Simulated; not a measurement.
# Sr4Pd4Al2, PBE: a self-consistent calculation at fixed positions

Program: an electronic-structure code (development build), plane waves with its own PAW datasets. The cell matches entry 1561386 of the Crystallography Open Database, at 0.987 times its volume per atom.

## Input

Lengths are in Å, energies in eV and positions fractional. Keys for the starting density, mixing and convergence are left out.

```yaml
crystal:
  lattice:
    - [-5.184239, 0.0, 3.008496]
    - [5.184239, 0.0, 3.008496]
    - [0.0, 7.75677, 3.008496]
  atoms:
    - { symbol: Sr, position: [0.30638, 0.6416, 0.09872] }
    - { symbol: Sr, position: [0.74032, 0.4051, 0.90128] }
    - { symbol: Sr, position: [0.3916, 0.55638, 0.59872] }
    - { symbol: Sr, position: [0.1551, 0.99032, 0.40128] }
    - { symbol: Pd, position: [0.74642, 0.069, 0.24458] }
    - { symbol: Pd, position: [0.31358, 0.991, 0.75542] }
    - { symbol: Pd, position: [0.819, 0.99642, 0.74458] }
    - { symbol: Pd, position: [0.741, 0.56358, 0.25542] }
    - { symbol: Al, position: [0.0, 0.0, 0.0] }
    - { symbol: Al, position: [0.75, 0.25, 0.5] }
kpoints:
  mp_grid: { grid: [4, 4, 3], shift: [0.0, 0.0, 0.0] }
magnetization:
  spin_polarized: false
scf:
  occupations: { method: fermi_dirac }
  lower_state_search: "off"
hamiltonian:
  pseudopotentials: { kind: paw }
  xc: pbe
basis:
  ecutwfc: 420
```

## Result

- Free energy: -43150.0183 eV per cell, -4315.0018 eV per atom (its zero depends on the PAW datasets)
- Energy extrapolated to zero smearing: -43149.9259 eV per cell
- Valence electrons: 118
- k-points at the start of the run: 17
- Spin: not polarised

Electrons near each atom are the smooth valence density's integral over a sphere (radii in Å: Sr 1.40, Pd 1.40, Al 1.40). The spheres may overlap, only waves up to 11 Å⁻¹ are summed, and the values aren't ionic charges.

| Atom | Electrons |
|---|---|
| Sr 1 | 8.07 |
| Sr 2 | 8.07 |
| Sr 3 | 8.07 |
| Sr 4 | 8.07 |
| Pd 5 | 17.32 |
| Pd 6 | 17.32 |
| Pd 7 | 17.32 |
| Pd 8 | 17.32 |
| Al 9 | 2.20 |
| Al 10 | 2.20 |

Long-wave Fourier components of the smooth valence density, as its integral over the cell times exp(-iG·r), in electrons:

| h k l | d, Å | Re | Im |
|---|---|---|---|
| 0 1 0 | 4.934 | 22.1 | 3.47 |
| 0 1 1 | 4.934 | -3.47 | 22.1 |
| 1 0 0 | 4.934 | -3.47 | 22.1 |
| 1 0 1 | 4.934 | 22.1 | 3.47 |
| 1 -1 1 | 4.310 | -8.92 | 0.00 |
| 1 -1 -1 | 4.310 | -8.92 | 0.00 |
| 0 0 2 | 3.878 | -45.0 | 0.00 |
| 0 1 2 | 3.668 | -20.1 | 7.24 |
| 0 1 -1 | 3.668 | -7.24 | -20.2 |
| 1 0 2 | 3.668 | -7.24 | -20.1 |
| 1 0 -1 | 3.668 | -20.2 | 7.24 |
| 1 -1 2 | 3.106 | 18.6 | 0.00 |
| 1 -1 -2 | 3.106 | -18.6 | 0.00 |
| 1 -2 0 | 2.942 | -7.61 | 7.29 |

This state isn't known to be the ground state.
